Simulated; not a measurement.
# BaY2Ag2Te6, PBE: a self-consistent calculation at fixed positions

Program: an electronic-structure code (development build), plane waves with its own PAW datasets. The cell is a crystal's, with a point defect. It was generated, and needn't be a real material.

## Input

Lengths are in Å, energies in eV and positions fractional. Keys for the starting density, mixing and convergence are left out.

```yaml
crystal:
  lattice:
    - [4.424147, 0.101815, 0.085401]
    - [2.043159, -7.489493, 0.145044]
    - [-0.216225, 0.156188, -11.36251]
  atoms:
    - { symbol: Ba, position: [0.775323, 0.480086, 0.73896] }
    - { symbol: "Y", position: [0.998366, 0.986536, 0.99162] }
    - { symbol: "Y", position: [0.989876, 0.9831, 0.482253] }
    - { symbol: Ag, position: [0.529961, 0.050063, 0.745157] }
    - { symbol: Ag, position: [0.551078, 0.923837, 0.245904] }
    - { symbol: Te, position: [0.342507, 0.268833, 0.954338] }
    - { symbol: Te, position: [0.629952, 0.74282, 0.444593] }
    - { symbol: Te, position: [0.670138, 0.694305, 0.050031] }
    - { symbol: Te, position: [0.365208, 0.274608, 0.534567] }
    - { symbol: Te, position: [0.041373, 0.835309, 0.749189] }
    - { symbol: Te, position: [0.916543, 0.168712, 0.251078] }
kpoints:
  mp_grid: { grid: [4, 3, 2], shift: [0.5, 0.5, 0.5] }
magnetization:
  spin_polarized: false
scf:
  occupations: { method: fermi_dirac }
  lower_state_search: "off"
hamiltonian:
  pseudopotentials: { kind: paw }
  xc: pbe
basis:
  ecutwfc: 420
```

## Result

- Free energy: -70717.1795 eV per cell, -6428.8345 eV per atom (its zero depends on the PAW datasets)
- Energy extrapolated to zero smearing: -70717.0616 eV per cell
- Valence electrons: 166
- k-points at the start of the run: 12
- Spin: not polarised

Electrons near each atom are the smooth valence density's integral over a sphere (radii in Å: Ba 1.40, Y 1.40, Ag 1.40, Te 1.40). The spheres may overlap, only waves up to 11 Å⁻¹ are summed, and the values aren't ionic charges.

| Atom | Electrons |
|---|---|
| Ba 1 | 7.34 |
| Y 2 | 8.78 |
| Y 3 | 8.88 |
| Ag 4 | 18.13 |
| Ag 5 | 18.06 |
| Te 6 | 14.13 |
| Te 7 | 14.24 |
| Te 8 | 14.07 |
| Te 9 | 14.12 |
| Te 10 | 14.30 |
| Te 11 | 14.08 |

Long-wave Fourier components of the smooth valence density, as its integral over the cell times exp(-iG·r), in electrons:

| h k l | d, Å | Re | Im |
|---|---|---|---|
| 0 0 1 | 11.353 | -0.96 | 6.05 |
| 0 1 0 | 7.532 | 48.1 | 2.68 |
| 0 1 -1 | 6.361 | -8.85 | 5.47 |
| 0 1 1 | 6.195 | 2.68 | -5.75 |
| 0 0 2 | 5.676 | -5.62 | 2.38 |
| 0 1 -2 | 4.597 | -27.9 | -6.48 |
| 0 1 2 | 4.472 | -27.0 | 1.18 |
| 1 0 0 | 4.293 | -21.0 | 16.9 |
| 1 1 0 | 4.188 | -28.6 | 3.12 |
| 1 0 -1 | 4.056 | -12.9 | -1.89 |
| 1 1 -1 | 3.988 | 26.9 | -2.82 |
| 1 0 1 | 3.977 | 19.8 | 2.21 |
| 1 1 1 | 3.873 | -28.4 | -2.07 |
| 0 0 3 | 3.784 | 1.13 | -9.24 |

This state isn't known to be the ground state.
